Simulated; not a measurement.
# Tl3Y3Ir3, PBE: a self-consistent calculation at fixed positions

Program: an electronic-structure code (development build), plane waves with its own PAW datasets. The cell is a known structure type with other elements put in, then strained and with its atoms displaced. It was generated, and needn't be a real material.

## Input

Lengths are in Å, energies in eV and positions fractional. Keys for the starting density, mixing and convergence are left out.

```yaml
crystal:
  lattice:
    - [3.78971, 6.641338, 0.011365]
    - [-3.707323, 6.593771, 0.071185]
    - [-0.036654, 0.029203, 4.633562]
  atoms:
    - { symbol: Tl, position: [0.3354, 0.33487, 0.495672] }
    - { symbol: Tl, position: [0.656791, 0.677805, 0.504917] }
    - { symbol: "Y", position: [0.563017, 0.439205, 0.995271] }
    - { symbol: "Y", position: [0.423464, 0.01298, 0.995244] }
    - { symbol: "Y", position: [0.997257, 0.572749, 0.994408] }
    - { symbol: Tl, position: [0.005031, 0.995461, 0.000866] }
    - { symbol: Ir, position: [0.243807, 0.757718, 0.492094] }
    - { symbol: Ir, position: [0.753261, 0.998077, 0.490777] }
    - { symbol: Ir, position: [0.000491, 0.243377, 0.506402] }
kpoints:
  mp_grid: { grid: [3, 3, 4], shift: [0.5, 0.0, 0.0] }
magnetization:
  spin_polarized: false
scf:
  occupations: { method: fermi_dirac }
  lower_state_search: "off"
hamiltonian:
  pseudopotentials: { kind: paw }
  xc: pbe
basis:
  ecutwfc: 420
```

## Result

- Free energy: -81685.0967 eV per cell, -9076.1219 eV per atom (its zero depends on the PAW datasets)
- Energy extrapolated to zero smearing: -81684.9895 eV per cell
- Valence electrons: 123
- k-points at the start of the run: 19
- Spin: not polarised

Electrons near each atom are the smooth valence density's integral over a sphere (radii in Å: Tl 1.40, Y 1.40, Ir 1.40). The spheres may overlap, only waves up to 11 Å⁻¹ are summed, and the values aren't ionic charges.

| Atom | Electrons |
|---|---|
| Tl 1 | 11.45 |
| Tl 2 | 11.44 |
| Y 3 | 8.70 |
| Y 4 | 8.72 |
| Y 5 | 8.70 |
| Tl 6 | 11.35 |
| Ir 7 | 15.64 |
| Ir 8 | 15.62 |
| Ir 9 | 15.60 |

Long-wave Fourier components of the smooth valence density, as its integral over the cell times exp(-iG·r), in electrons:

| h k l | d, Å | Re | Im |
|---|---|---|---|
| 1 1 0 | 6.617 | 8.48 | 0.21 |
| 1 0 0 | 6.558 | 7.95 | -1.23 |
| 0 1 0 | 6.487 | 9.55 | 0.80 |
| 0 0 1 | 4.633 | -27.4 | -0.20 |
| 2 1 0 | 3.823 | 6.54 | -13.8 |
| 1 1 1 | 3.818 | 0.64 | -0.74 |
| 0 1 1 | 3.806 | -1.19 | -1.26 |
| 1 0 -1 | 3.798 | -0.05 | -0.66 |
| 1 2 0 | 3.781 | 5.93 | 13.1 |
| 1 1 -1 | 3.773 | -2.58 | 0.97 |
| 1 0 1 | 3.770 | -0.68 | -0.14 |
| 1 -1 0 | 3.748 | 7.66 | 12.7 |
| 0 1 -1 | 3.735 | -2.48 | 0.64 |
| 2 2 0 | 3.308 | 2.30 | -1.15 |

This state isn't known to be the ground state.
